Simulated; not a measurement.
# Sb4Cl3B4, r2SCAN: a self-consistent calculation at fixed positions

Program: an electronic-structure code (development build), plane waves with its own PAW datasets. The cell is a crystal's, with a point defect. It was generated, and needn't be a real material.

## Input

Lengths are in Å, energies in eV and positions fractional. Keys for the starting density, mixing and convergence are left out.

```yaml
crystal:
  lattice:
    - [6.138049, -0.226935, -0.118288]
    - [-0.1617, 4.477658, -0.057467]
    - [-0.195718, -0.133444, 10.213412]
  atoms:
    - { symbol: Sb, position: [0.40018, 0.22576, 0.493737] }
    - { symbol: Sb, position: [0.091347, 0.735876, 0.020769] }
    - { symbol: Sb, position: [0.911784, 0.263847, 0.997516] }
    - { symbol: Sb, position: [0.568097, 0.794722, 0.488758] }
    - { symbol: Cl, position: [0.402689, 0.247759, 0.838938] }
    - { symbol: Cl, position: [0.125921, 0.776672, 0.340906] }
    - { symbol: Cl, position: [0.574858, 0.823886, 0.139598] }
    - { symbol: B, position: [0.21482, 0.22716, 0.074092] }
    - { symbol: B, position: [0.299718, 0.841498, 0.591806] }
    - { symbol: B, position: [0.73111, 0.216921, 0.43459] }
    - { symbol: B, position: [0.771718, 0.76457, 0.911991] }
kpoints:
  mp_grid: { grid: [3, 4, 2], shift: [0.5, 0.0, 0.0] }
magnetization:
  spin_polarized: false
scf:
  occupations: { method: cold, width: 0.0607 }
  lower_state_search: "off"
hamiltonian:
  pseudopotentials: { kind: paw }
  xc: r2scan
basis:
  ecutwfc: 500
```

## Result

- Free energy: -29850.9993 eV per cell, -2713.7272 eV per atom (its zero depends on the PAW datasets)
- Energy extrapolated to zero smearing: -29850.9992 eV per cell
- Valence electrons: 93
- k-points at the start of the run: 14
- Spin: not polarised

Electrons near each atom are the smooth valence density's integral over a sphere (radii in Å: Sb 1.40, Cl 1.28, B 1.15). The spheres may overlap, only waves up to 11 Å⁻¹ are summed, and the values aren't ionic charges.

| Atom | Electrons |
|---|---|
| Sb 1 | 13.71 |
| Sb 2 | 13.47 |
| Sb 3 | 13.59 |
| Sb 4 | 13.76 |
| Cl 5 | 6.09 |
| Cl 6 | 6.14 |
| Cl 7 | 6.11 |
| B 8 | 2.56 |
| B 9 | 2.67 |
| B 10 | 2.47 |
| B 11 | 2.28 |

Long-wave Fourier components of the smooth valence density, as its integral over the cell times exp(-iG·r), in electrons:

| h k l | d, Å | Re | Im |
|---|---|---|---|
| 0 0 1 | 10.205 | 4.05 | -7.61 |
| 1 0 0 | 6.122 | -6.58 | -7.26 |
| 1 0 -1 | 5.345 | 34.8 | 7.49 |
| 1 0 1 | 5.160 | 35.3 | -0.06 |
| 0 0 2 | 5.102 | 46.5 | 4.30 |
| 0 1 0 | 4.467 | 8.09 | 3.93 |
| 0 1 -1 | 4.135 | -16.6 | 0.15 |
| 0 1 1 | 4.051 | 3.58 | -4.04 |
| 1 0 -2 | 3.999 | 0.80 | 0.78 |
| 1 0 2 | 3.845 | 0.41 | 0.47 |
| 1 -1 0 | 3.743 | -6.40 | -1.95 |
| 1 -1 -1 | 3.515 | -12.6 | -2.16 |
| 1 -1 1 | 3.513 | -6.85 | 6.63 |
| 1 1 0 | 3.488 | -7.31 | 1.85 |

This state isn't known to be the ground state.
